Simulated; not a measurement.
# Ga2Dy, PBE: a self-consistent calculation at fixed positions

Program: an electronic-structure code (development build), plane waves with its own PAW datasets. The cell is strained, with displaced atoms. It was generated, and needn't be a real material.

## Input

Lengths are in Å, energies in eV and positions fractional. Keys for the starting density, mixing and convergence are left out.

```yaml
crystal:
  lattice:
    - [2.038843, 3.423139, -0.098186]
    - [-2.264265, 3.553287, -0.02827]
    - [-0.067701, -0.070697, 4.072839]
  atoms:
    - { symbol: Ga, position: [0.325563, 0.341784, 0.491285] }
    - { symbol: Ga, position: [0.654155, 0.643157, 0.491045] }
    - { symbol: Dy, position: [0.005694, 0.015015, 0.98998] }
kpoints:
  mp_grid: { grid: [5, 5, 5], shift: [0.5, 0.0, 0.0] }
magnetization:
  spin_polarized: false
scf:
  occupations: { method: fermi_dirac }
  lower_state_search: "off"
hamiltonian:
  pseudopotentials: { kind: paw }
  xc: pbe
basis:
  ecutwfc: 420
```

## Result

- Free energy: -18169.1949 eV per cell, -6056.3983 eV per atom (its zero depends on the PAW datasets)
- Energy extrapolated to zero smearing: -18168.7999 eV per cell
- Valence electrons: 46
- k-points at the start of the run: 63
- Spin: not polarised

Electrons near each atom are the smooth valence density's integral over a sphere (radii in Å: Ga 1.40, Dy 1.40). The spheres may overlap, only waves up to 11 Å⁻¹ are summed, and the values aren't ionic charges.

| Atom | Electrons |
|---|---|
| Ga 1 | 12.42 |
| Ga 2 | 12.42 |
| Dy 3 | 17.92 |

Long-wave Fourier components of the smooth valence density, as its integral over the cell times exp(-iG·r), in electrons:

| h k l | d, Å | Re | Im |
|---|---|---|---|
| 0 0 1 | 4.069 | -5.81 | -0.21 |
| 0 1 0 | 3.764 | 2.56 | -1.95 |
| 1 0 0 | 3.556 | 3.91 | -1.16 |
| 1 1 0 | 3.482 | 6.06 | -2.69 |
| 0 1 1 | 2.777 | 22.1 | 0.68 |
| 0 1 -1 | 2.749 | 21.8 | -1.93 |
| 1 0 -1 | 2.743 | 20.6 | -1.09 |
| 1 1 -1 | 2.695 | 18.2 | -1.86 |
| 1 0 1 | 2.617 | 19.9 | 1.34 |
| 1 1 1 | 2.598 | 17.8 | 0.35 |
| 1 -1 0 | 2.147 | 23.9 | 0.79 |
| 1 2 0 | 2.098 | 22.7 | 0.14 |
| 0 0 2 | 2.034 | 22.7 | 2.67 |
| 2 1 0 | 1.990 | 21.8 | 0.92 |

This state isn't known to be the ground state.
